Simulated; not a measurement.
# Mo2Ta2N2, a composed functional: a self-consistent calculation at fixed positions

Program: an electronic-structure code (development build), plane waves with its own PAW datasets. The cell is strained, with displaced atoms. It was generated, and needn't be a real material.

## Input

Lengths are in Å, energies in eV and positions fractional. Keys for the starting density, mixing and convergence are left out.

```yaml
crystal:
  lattice:
    - [3.078168, -0.010321, 0.019527]
    - [-0.010321, 3.079992, -0.002444]
    - [0.049436, -0.006187, 7.820743]
  atoms:
    - { symbol: Mo, position: [0.003592, 0.429435, 0.886257], spin: 2.0 }
    - { symbol: Mo, position: [0.509109, 0.022242, 0.109783], spin: 2.0 }
    - { symbol: Ta, position: [0.052124, 0.543123, 0.348223] }
    - { symbol: Ta, position: [0.469627, 0.045675, 0.659202] }
    - { symbol: "N", position: [0.018505, 0.458787, 0.620681] }
    - { symbol: "N", position: [0.514781, 0.007938, 0.392064] }
kpoints:
  mp_grid: { grid: [4, 4, 1], shift: [0, 0, 0] }
magnetization:
  spin_polarized: true
scf:
  occupations: { method: gaussian, width: 0.2769 }
hamiltonian:
  pseudopotentials: { kind: paw }
  xc:
    exchange: pbe
    correlation: pbe
    exx: [{ coeff: 0.399, omega: 0.905 }, { coeff: 0.031 }]
basis:
  ecutwfc: 420
```

## Result

The hybrid ran on the mesh above. Its free energy and density were then corrected to a 6×6×3 mesh, by adding the change that a PBE run showed between the two meshes.

- Free energy: -30555.0886 eV per cell, -5092.5148 eV per atom (its zero depends on the PAW datasets)
- Valence electrons: 64
- k-points at the start of the run: 10
- Spin: collinear, with every site's spin moment under 0.01 μB

Electrons near each atom are the smooth valence density's integral over a sphere (radii in Å: Mo 1.40, Ta 1.40, N 1.02). The spheres may overlap, only waves up to 11 Å⁻¹ are summed, and the values aren't ionic charges.

| Atom | Electrons |
|---|---|
| Mo 1 | 13.02 |
| Mo 2 | 12.84 |
| Ta 3 | 11.60 |
| Ta 4 | 11.91 |
| N 5 | 5.29 |
| N 6 | 5.19 |

Long-wave Fourier components of the smooth valence density, as its integral over the cell times exp(-iG·r), in electrons:

| h k l | d, Å | Re | Im |
|---|---|---|---|
| 0 0 1 | 7.820 | -0.54 | 0.84 |
| 0 0 2 | 3.910 | -2.08 | 0.30 |
| 0 1 0 | 3.080 | 0.81 | -5.76 |
| 1 0 0 | 3.078 | -0.24 | -3.34 |
| 1 0 1 | 2.877 | 0.16 | 5.82 |
| 0 1 -1 | 2.867 | -4.25 | 0.80 |
| 0 1 1 | 2.864 | 5.39 | -5.70 |
| 1 0 -1 | 2.852 | -0.22 | -1.74 |
| 0 0 3 | 2.607 | 6.93 | -1.37 |
| 1 0 2 | 2.433 | 0.27 | 15.9 |
| 0 1 -2 | 2.421 | 1.82 | 13.8 |
| 0 1 2 | 2.418 | -0.99 | -14.6 |
| 1 0 -2 | 2.404 | -0.76 | -13.6 |
| 1 -1 0 | 2.184 | -21.8 | 1.16 |

This state isn't known to be the ground state.
